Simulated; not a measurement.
# Si4Re4La2, a composed functional: a self-consistent calculation at fixed positions

Program: an electronic-structure code (development build), plane waves with its own PAW datasets. The cell is a slab in vacuum. It was generated, and needn't be a real material.

## Input

Lengths are in Å, energies in eV and positions fractional. Keys for the starting density, mixing and convergence are left out.

```yaml
crystal:
  lattice:
    - [21.091773, 0.0, 0.0]
    - [0.034441, 4.151985, 0.0]
    - [0.0, 0.0, 11.465648]
  atoms:
    - { symbol: Si, position: [0.385273, 0.962803, 0.089273] }
    - { symbol: Si, position: [0.110088, 0.502335, 0.09885] }
    - { symbol: Re, position: [0.035637, 0.986215, 0.096953] }
    - { symbol: Re, position: [0.456048, 0.470269, 0.082849] }
    - { symbol: Re, position: [0.54455, 0.065098, 0.101997] }
    - { symbol: Re, position: [0.954589, 0.470308, 0.080572] }
    - { symbol: La, position: [0.83401, 0.003778, 0.081863] }
    - { symbol: La, position: [0.669273, 0.488258, 0.092002] }
    - { symbol: Si, position: [0.292197, 0.998342, 0.084634] }
    - { symbol: Si, position: [0.217303, 0.50163, 0.101393] }
kpoints:
  mp_grid: { grid: [1, 4, 1], shift: [0.0, 0.5, 0.0] }
magnetization:
  spin_polarized: false
scf:
  occupations: { method: cold, width: 0.0356 }
  lower_state_search: "off"
hamiltonian:
  pseudopotentials: { kind: paw }
  xc: { exchange: b88, correlation: lyp }
basis:
  ecutwfc: 420
```

## Result

- Free energy: -58647.7129 eV per cell, -5864.7713 eV per atom (its zero depends on the PAW datasets)
- Energy extrapolated to zero smearing: -58647.7141 eV per cell
- Valence electrons: 98
- k-points at the start of the run: 2
- Spin: not polarised

Electrons near each atom are the smooth valence density's integral over a sphere (radii in Å: Si 1.40, Re 1.40, La 1.40). The spheres may overlap, only waves up to 11 Å⁻¹ are summed, and the values aren't ionic charges.

| Atom | Electrons |
|---|---|
| Si 1 | 3.62 |
| Si 2 | 3.26 |
| Re 3 | 13.30 |
| Re 4 | 13.34 |
| Re 5 | 13.26 |
| Re 6 | 13.27 |
| La 7 | 8.14 |
| La 8 | 8.14 |
| Si 9 | 3.39 |
| Si 10 | 3.07 |

Long-wave Fourier components of the smooth valence density, as its integral over the cell times exp(-iG·r), in electrons:

| h k l | d, Å | Re | Im |
|---|---|---|---|
| 1 0 0 | 21.091 | 0.22 | 6.72 |
| 0 0 1 | 11.466 | 77.5 | -49.4 |
| 2 0 0 | 10.546 | 33.8 | 2.08 |
| 1 0 1 | 10.073 | 3.58 | 6.16 |
| 1 0 -1 | 10.073 | -2.50 | 5.22 |
| 2 0 1 | 7.762 | 26.4 | -14.8 |
| 2 0 -1 | 7.762 | 28.3 | 20.7 |
| 3 0 0 | 7.030 | 1.95 | 1.09 |
| 3 0 1 | 5.993 | 2.28 | -0.19 |
| 3 0 -1 | 5.993 | 0.93 | 1.69 |
| 0 0 2 | 5.733 | 32.5 | -69.7 |
| 1 0 2 | 5.532 | 6.08 | 3.47 |
| 1 0 -2 | 5.532 | -3.74 | 2.78 |
| 4 0 0 | 5.273 | 14.3 | 1.08 |

This state isn't known to be the ground state.
